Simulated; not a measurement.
# Ir2Sn2P2, r2SCAN: a self-consistent calculation at fixed positions

Program: an electronic-structure code (development build), plane waves with its own PAW datasets. The cell is a known structure type with other elements put in, at an estimated volume. It was generated, and needn't be a real material.

## Input

Lengths are in Å, energies in eV and positions fractional. Keys for the starting density, mixing and convergence are left out.

```yaml
crystal:
  lattice:
    - [3.698603, 0.0, 0.0]
    - [0.0, 3.698603, 0.0]
    - [0.0, 0.0, 7.586625]
  atoms:
    - { symbol: Ir, position: [0.25, 0.25, 0.67362] }
    - { symbol: Ir, position: [0.75, 0.75, 0.32638] }
    - { symbol: Sn, position: [0.25, 0.25, 0.0516] }
    - { symbol: Sn, position: [0.75, 0.75, 0.9484] }
    - { symbol: P, position: [0.25, 0.25, 0.3395] }
    - { symbol: P, position: [0.75, 0.75, 0.6605] }
kpoints:
  mp_grid: { grid: [5, 5, 3], shift: [0.0, 0.0, 0.5] }
magnetization:
  spin_polarized: false
scf:
  occupations: { method: fermi_dirac }
  lower_state_search: "off"
hamiltonian:
  pseudopotentials: { kind: paw }
  xc: r2scan
basis:
  ecutwfc: 500
```

## Result

- Free energy: -37488.0002 eV per cell, -6248.0000 eV per atom (its zero depends on the PAW datasets)
- Energy extrapolated to zero smearing: -37487.9389 eV per cell
- Valence electrons: 72
- k-points at the start of the run: 12
- Spin: not polarised

Electrons near each atom are the smooth valence density's integral over a sphere (radii in Å: Ir 1.40, Sn 1.40, P 1.39). The spheres may overlap, only waves up to 11 Å⁻¹ are summed, and the values aren't ionic charges.

| Atom | Electrons |
|---|---|
| Ir 1 | 15.92 |
| Ir 2 | 15.92 |
| Sn 3 | 12.77 |
| Sn 4 | 12.77 |
| P 5 | 4.91 |
| P 6 | 4.91 |

Long-wave Fourier components of the smooth valence density, as its integral over the cell times exp(-iG·r), in electrons:

| h k l | d, Å | Re | Im |
|---|---|---|---|
| 0 0 1 | 7.587 | 4.98 | 0.00 |
| 0 0 2 | 3.793 | -0.72 | 0.00 |
| 0 1 1 | 3.325 | 10.2 | 0.00 |
| 0 1 -1 | 3.325 | -10.2 | 0.00 |
| 1 0 1 | 3.325 | 10.2 | 0.00 |
| 1 0 -1 | 3.325 | -10.2 | 0.00 |
| 0 1 2 | 2.648 | -20.8 | 0.00 |
| 0 1 -2 | 2.648 | 20.8 | 0.00 |
| 1 0 2 | 2.648 | -20.8 | 0.00 |
| 1 0 -2 | 2.648 | 20.8 | 0.00 |
| 1 1 0 | 2.615 | -33.9 | 0.00 |
| 1 -1 0 | 2.615 | 33.9 | 0.00 |
| 0 0 3 | 2.529 | 26.3 | 0.00 |
| 1 1 1 | 2.473 | -4.45 | 0.00 |

This state isn't known to be the ground state.
